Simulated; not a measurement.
# Pb2Sb2O4Cl2, a composed functional: a self-consistent calculation at fixed positions

Program: an electronic-structure code (development build), plane waves with its own PAW datasets. The cell matches entry 9010005 of the Crystallography Open Database, at 1.048 times its volume per atom.

## Input

Lengths are in Å, energies in eV and positions fractional. Keys for the starting density, mixing and convergence are left out.

```yaml
crystal:
  lattice:
    - [5.691864, 0.0, 0.0]
    - [2.845932, -6.219603, 0.0]
    - [0.0, 0.0, -5.534405]
  atoms:
    - { symbol: Pb, position: [0.3812, 0.2376, 0.75] }
    - { symbol: Pb, position: [0.6188, 0.7624, 0.25] }
    - { symbol: Sb, position: [0.0795, 0.841, 0.75] }
    - { symbol: Sb, position: [0.9205, 0.159, 0.25] }
    - { symbol: O, position: [0.2183, 0.0, 0.0] }
    - { symbol: O, position: [0.7817, 0.0, 0.5] }
    - { symbol: O, position: [0.7817, 0.0, 0.0] }
    - { symbol: O, position: [0.2183, 0.0, 0.5] }
    - { symbol: Cl, position: [0.7458, 0.5084, 0.75] }
    - { symbol: Cl, position: [0.2542, 0.4916, 0.25] }
kpoints:
  mp_grid: { grid: [4, 3, 3], shift: [0.0, 0.0, 0.0] }
magnetization:
  spin_polarized: false
scf:
  occupations: { method: fermi_dirac }
  lower_state_search: "off"
hamiltonian:
  pseudopotentials: { kind: paw }
  xc: { exchange: { slater: 0.39, b88: 0.61 }, correlation: pbe }
basis:
  ecutwfc: 420
```

## Result

- Free energy: -40751.9214 eV per cell, -4075.1921 eV per atom (its zero depends on the PAW datasets)
- Energy extrapolated to zero smearing: -40751.9214 eV per cell
- Valence electrons: 96
- k-points at the start of the run: 14
- Spin: not polarised

Electrons near each atom are the smooth valence density's integral over a sphere (radii in Å: Pb 1.40, Sb 1.40, O 0.95, Cl 1.28). The spheres may overlap, only waves up to 11 Å⁻¹ are summed, and the values aren't ionic charges.

| Atom | Electrons |
|---|---|
| Pb 1 | 11.75 |
| Pb 2 | 11.75 |
| Sb 3 | 13.19 |
| Sb 4 | 13.19 |
| O 5 | 5.65 |
| O 6 | 5.65 |
| O 7 | 5.65 |
| O 8 | 5.65 |
| Cl 9 | 6.13 |
| Cl 10 | 6.13 |

Long-wave Fourier components of the smooth valence density, as its integral over the cell times exp(-iG·r), in electrons:

| h k l | d, Å | Re | Im |
|---|---|---|---|
| 0 1 0 | 6.220 | 26.1 | 0.00 |
| 1 0 0 | 5.176 | 9.19 | 0.00 |
| 1 1 0 | 5.176 | 9.19 | 0.00 |
| 0 1 1 | 4.135 | 0.39 | 0.00 |
| 0 1 -1 | 4.135 | -0.39 | 0.00 |
| 1 0 1 | 3.780 | 13.1 | 0.00 |
| 1 0 -1 | 3.780 | -13.1 | 0.00 |
| 1 1 1 | 3.780 | -13.1 | 0.00 |
| 1 1 -1 | 3.780 | 13.1 | 0.00 |
| 1 2 0 | 3.351 | 15.8 | 0.00 |
| 1 -1 0 | 3.351 | 15.8 | 0.00 |
| 0 2 0 | 3.110 | 2.80 | 0.00 |
| 1 2 1 | 2.867 | -34.5 | 0.00 |
| 1 2 -1 | 2.867 | 34.5 | 0.00 |

This state isn't known to be the ground state.
